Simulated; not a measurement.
# Eu2Cl4, r2SCAN +U: a self-consistent calculation at fixed positions

Program: an electronic-structure code (development build), plane waves with its own PAW datasets. The cell is a known structure type with other elements put in, at an estimated volume. It was generated, and needn't be a real material.

## Input

Lengths are in Å, energies in eV and positions fractional. Keys for the starting density, mixing and convergence are left out.

```yaml
crystal:
  lattice:
    - [3.51118213, 3.51118213, 0.0]
    - [-3.51118213, 3.51118213, 0.0]
    - [0.0, 0.0, 7.02236427]
  atoms:
    - { symbol: Eu, position: [0.0, 0.0, 0.0], spin: 7.0 }
    - { symbol: Eu, position: [0.5, 0.5, 0.5], spin: 7.0 }
    - { symbol: Cl, position: [0.5, 0.0, 0.25] }
    - { symbol: Cl, position: [0.0, 0.5, 0.75] }
    - { symbol: Cl, position: [0.5, 0.0, 0.75] }
    - { symbol: Cl, position: [0.0, 0.5, 0.25] }
kpoints:
  mp_grid: { grid: [4, 4, 3], shift: [0.0, 0.0, 0.5] }
magnetization:
  spin_polarized: true
scf:
  occupations: { method: fermi_dirac, width: 0.0103 }
hamiltonian:
  pseudopotentials: { kind: paw }
  xc: r2scan
  hubbard:
    projectors: all-electron-ortho-atomic
    sites: [{ species: Eu, l: f, u_eff: 6.19 }]
basis:
  ecutwfc: 500
```

## Result

- Free energy: -21910.8152 eV per cell, -3651.8025 eV per atom (its zero depends on the PAW datasets)
- Energy extrapolated to zero smearing: -21910.8152 eV per cell
- Valence electrons: 62
- k-points at the start of the run: 12
- Spin: collinear
- Total spin moment of the cell: about 14.0 μB

Electrons near each atom are the smooth valence density's integral over a sphere (radii in Å: Eu 1.40, Cl 1.28). The spheres may overlap, only waves up to 11 Å⁻¹ are summed, and the values aren't ionic charges. The spin moments are the program's own, from other spheres that don't overlap.

| Atom | Electrons | Spin moment, μB |
|---|---|---|
| Eu 1 | 14.76 | 6.93 |
| Eu 2 | 14.76 | 6.93 |
| Cl 3 | 6.27 | -0.02 |
| Cl 4 | 6.27 | -0.02 |
| Cl 5 | 6.27 | -0.02 |
| Cl 6 | 6.27 | -0.02 |

Long-wave Fourier components of the smooth valence density, as the integral over the cell of the density times exp(-iG·r), in electrons:

| h k l | d, Å | Re | Im |
|---|---|---|---|
| 0 1 1 | 4.054 | 24.1 | 0.00 |
| 0 1 -1 | 4.054 | 24.1 | 0.00 |
| 1 0 1 | 4.054 | 24.1 | 0.00 |
| 1 0 -1 | 4.054 | 24.1 | 0.00 |
| 0 0 2 | 3.511 | 4.82 | 0.00 |
| 1 1 0 | 3.511 | 4.82 | 0.00 |
| 1 -1 0 | 3.511 | 4.82 | 0.00 |
| 1 1 2 | 2.483 | 26.6 | 0.00 |
| 1 1 -2 | 2.483 | 26.6 | 0.00 |
| 1 -1 2 | 2.483 | 26.6 | 0.00 |
| 1 -1 -2 | 2.483 | 26.6 | 0.00 |
| 0 2 0 | 2.483 | 26.6 | 0.00 |
| 2 0 0 | 2.483 | 26.6 | 0.00 |
| 0 1 3 | 2.117 | 13.4 | 0.00 |

This state isn't known to be the ground state.
